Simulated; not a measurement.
# Ti2O4, PBE with spin-orbit coupling: a self-consistent calculation at fixed positions

Program: an electronic-structure code (development build), plane waves with its own PAW datasets. The cell is strained, with displaced atoms. It was generated, and needn't be a real material.

## Input

Lengths are in Å, energies in eV and positions fractional. Keys for the starting density, mixing and convergence are left out.

```yaml
crystal:
  lattice:
    - [-1.8982367, 1.81954378, 4.6599863]
    - [1.90688573, -2.11941824, 4.78261708]
    - [1.87117982, 2.09236136, -4.7791793]
  atoms:
    - { symbol: Ti, position: [0.98473982, 0.99889031, 0.97727216], spin: 1, spin_axis: [0.3376, 0.37751, -0.86227] }
    - { symbol: Ti, position: [0.74674013, 0.25451699, 0.5019334], spin: 1, spin_axis: [0.3376, 0.37751, -0.86227] }
    - { symbol: O, position: [0.18097569, 0.16550006, 0.99221598] }
    - { symbol: O, position: [0.89733495, 0.44080032, 0.48073974] }
    - { symbol: O, position: [0.58670836, 0.05268554, 0.50685173] }
    - { symbol: O, position: [0.82964591, 0.81347746, 0.9929646] }
kpoints:
  mp_grid: { grid: [5, 5, 7], shift: [0.0, 0.5, 0.5] }
magnetization:
  noncollinear: true
  spin_orbit: true
scf:
  occupations: { method: cold, width: 0.2266 }
hamiltonian:
  pseudopotentials: { kind: paw_fr }
  xc: pbe
basis:
  ecutwfc: 420
```

## Result

- Free energy: -7273.0179 eV per cell, -1212.1697 eV per atom (its zero depends on the PAW datasets)
- Energy extrapolated to zero smearing: -7273.0179 eV per cell
- Valence electrons: 48
- k-points at the start of the run: 175
- Spin: spinor wavefunctions, with every site's spin moment under 0.01 μB

Electrons near each atom are the smooth valence density's integral over a sphere (radii in Å: Ti 1.40, O 0.95). The spheres may overlap, only waves up to 11 Å⁻¹ are summed, and the values aren't ionic charges.

| Atom | Electrons |
|---|---|
| Ti 1 | 13.24 |
| Ti 2 | 12.70 |
| O 3 | 5.92 |
| O 4 | 5.90 |
| O 5 | 5.85 |
| O 6 | 5.91 |

Long-wave Fourier components of the smooth valence density, as its integral over the cell times exp(-iG·r), in electrons:

| h k l | d, Å | Re | Im |
|---|---|---|---|
| 1 1 -1 | 4.715 | 0.57 | -0.09 |
| 0 1 -1 | 3.691 | 12.8 | 9.87 |
| 1 0 0 | 3.532 | 12.0 | 14.2 |
| 0 1 0 | 3.508 | 12.3 | -11.0 |
| 1 0 -1 | 3.505 | 12.7 | -13.5 |
| 1 -1 0 | 2.735 | 0.20 | -0.86 |
| 0 0 1 | 2.697 | -0.03 | 1.04 |
| 1 2 -2 | 2.527 | -1.95 | -0.09 |
| 1 2 -1 | 2.418 | -1.11 | -1.86 |
| 2 1 -2 | 2.415 | -1.52 | -1.42 |
| 0 2 -1 | 2.412 | 1.12 | -1.46 |
| 1 1 -2 | 2.384 | 1.85 | -0.69 |
| 2 1 -1 | 2.378 | -2.03 | 2.31 |
| 2 2 -2 | 2.357 | 8.13 | -0.42 |

This state isn't known to be the ground state.
